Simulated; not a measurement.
# Fe4Al4F20, r2SCAN: a self-consistent calculation at fixed positions

Program: an electronic-structure code (development build), plane waves with its own PAW datasets. The cell is strained, with displaced atoms. It was generated, and needn't be a real material.

## Input

Lengths are in Å, energies in eV and positions fractional. Keys for the starting density, mixing and convergence are left out.

```yaml
crystal:
  lattice:
    - [-0.212678, -0.061436, 7.29937]
    - [7.083715, -6.275971, 3.48118]
    - [3.623966, 3.108966, -1.962657]
  atoms:
    - { symbol: Fe, position: [0.020492, 0.987178, 0.020537], spin: 4.0 }
    - { symbol: Fe, position: [0.999203, 0.489259, 0.015159], spin: -4.0 }
    - { symbol: Fe, position: [0.503221, 0.97603, 0.025031], spin: 4.0 }
    - { symbol: Fe, position: [0.519942, 0.508795, 0.016328], spin: -4.0 }
    - { symbol: Al, position: [0.00623, 0.256018, 0.504875] }
    - { symbol: Al, position: [0.017995, 0.745775, 0.473657] }
    - { symbol: Al, position: [0.48581, 0.248459, 0.512973] }
    - { symbol: Al, position: [0.50146, 0.745233, 0.491024] }
    - { symbol: F, position: [0.015133, 0.359363, 0.772802] }
    - { symbol: F, position: [0.002722, 0.856603, 0.721111] }
    - { symbol: F, position: [0.494038, 0.363693, 0.741052] }
    - { symbol: F, position: [0.515984, 0.880371, 0.760318] }
    - { symbol: F, position: [0.017588, 0.130925, 0.281559] }
    - { symbol: F, position: [0.991271, 0.625192, 0.268112] }
    - { symbol: F, position: [0.483508, 0.143591, 0.223048] }
    - { symbol: F, position: [0.499768, 0.629425, 0.242936] }
    - { symbol: F, position: [0.236315, 0.253882, 0.490624] }
    - { symbol: F, position: [0.255617, 0.731555, 0.508642] }
    - { symbol: F, position: [0.760424, 0.215757, 0.534632] }
    - { symbol: F, position: [0.766144, 0.739251, 0.532502] }
    - { symbol: F, position: [0.358145, 0.39382, 0.209226] }
    - { symbol: F, position: [0.33874, 0.912984, 0.179412] }
    - { symbol: F, position: [0.856487, 0.407565, 0.216096] }
    - { symbol: F, position: [0.854665, 0.902147, 0.221343] }
    - { symbol: F, position: [0.146831, 0.098351, 0.821725] }
    - { symbol: F, position: [0.137751, 0.619799, 0.789378] }
    - { symbol: F, position: [0.663853, 0.109854, 0.824905] }
    - { symbol: F, position: [0.643953, 0.604715, 0.779758] }
kpoints:
  mp_grid: { grid: [3, 2, 4], shift: [0.0, 0.5, 0.5] }
magnetization:
  spin_polarized: true
scf:
  occupations: { method: fermi_dirac }
hamiltonian:
  pseudopotentials: { kind: paw }
  xc: r2scan
basis:
  ecutwfc: 500
```

## Result

- Free energy: -36326.5933 eV per cell, -1297.3783 eV per atom (its zero depends on the PAW datasets)
- Energy extrapolated to zero smearing: -36326.5853 eV per cell
- Valence electrons: 216
- k-points at the start of the run: 12
- Spin: collinear

Electrons near each atom are the smooth valence density's integral over a sphere (radii in Å: Fe 1.40, Al 1.40, F 0.96). The spheres may overlap, only waves up to 11 Å⁻¹ are summed, and the values aren't ionic charges. The spin moments are the program's own, from other spheres that don't overlap.

| Atom | Electrons | Spin moment, μB |
|---|---|---|
| Fe 1 | 15.26 | 3.43 |
| Fe 2 | 15.61 | -3.25 |
| Fe 3 | 16.14 | 3.10 |
| Fe 4 | 15.81 | -3.11 |
| Al 5 | 4.83 | 0.00 |
| Al 6 | 6.36 | 0.00 |
| Al 7 | 5.00 | 0.00 |
| Al 8 | 4.09 | 0.00 |
| F 9 | 6.87 | -0.06 |
| F 10 | 6.86 | 0.04 |
| F 11 | 6.86 | -0.03 |
| F 12 | 6.88 | 0.09 |
| F 13 | 6.85 | 0.04 |
| F 14 | 6.90 | -0.04 |
| F 15 | 6.81 | 0.04 |
| F 16 | 6.93 | -0.08 |
| F 17 | 6.90 | 0.00 |
| F 18 | 6.89 | 0.00 |
| F 19 | 6.80 | 0.00 |
| F 20 | 6.81 | 0.00 |
| F 21 | 6.78 | -0.05 |
| F 22 | 6.81 | 0.07 |
| F 23 | 6.81 | -0.06 |
| F 24 | 6.81 | 0.04 |
| F 25 | 6.78 | 0.06 |
| F 26 | 6.80 | -0.04 |
| F 27 | 6.78 | 0.03 |
| F 28 | 6.82 | -0.05 |

Long-wave Fourier components of the smooth valence density, as its integral over the cell times exp(-iG·r), in electrons:

| h k l | d, Å | Re | Im |
|---|---|---|---|
| 0 1 0 | 9.426 | 0.37 | 2.32 |
| 1 1 0 | 6.342 | -1.66 | -3.91 |
| 1 0 0 | 6.240 | 2.80 | -1.21 |
| 1 0 -1 | 4.861 | -1.75 | -1.29 |
| 0 2 0 | 4.713 | 31.8 | 0.20 |
| 0 0 1 | 4.672 | 37.5 | -4.22 |
| 1 2 0 | 4.635 | 1.30 | 2.30 |
| 1 1 -1 | 4.571 | 0.56 | -11.0 |
| 1 -1 0 | 4.517 | 2.61 | -1.51 |
| 0 1 1 | 4.441 | 0.80 | -0.15 |
| 1 -1 -1 | 4.106 | -1.81 | -0.09 |
| 0 1 -1 | 3.971 | 4.04 | 0.38 |
| 1 2 -1 | 3.629 | -2.40 | 3.07 |
| 0 2 1 | 3.578 | 75.2 | -3.45 |

This state isn't known to be the ground state.
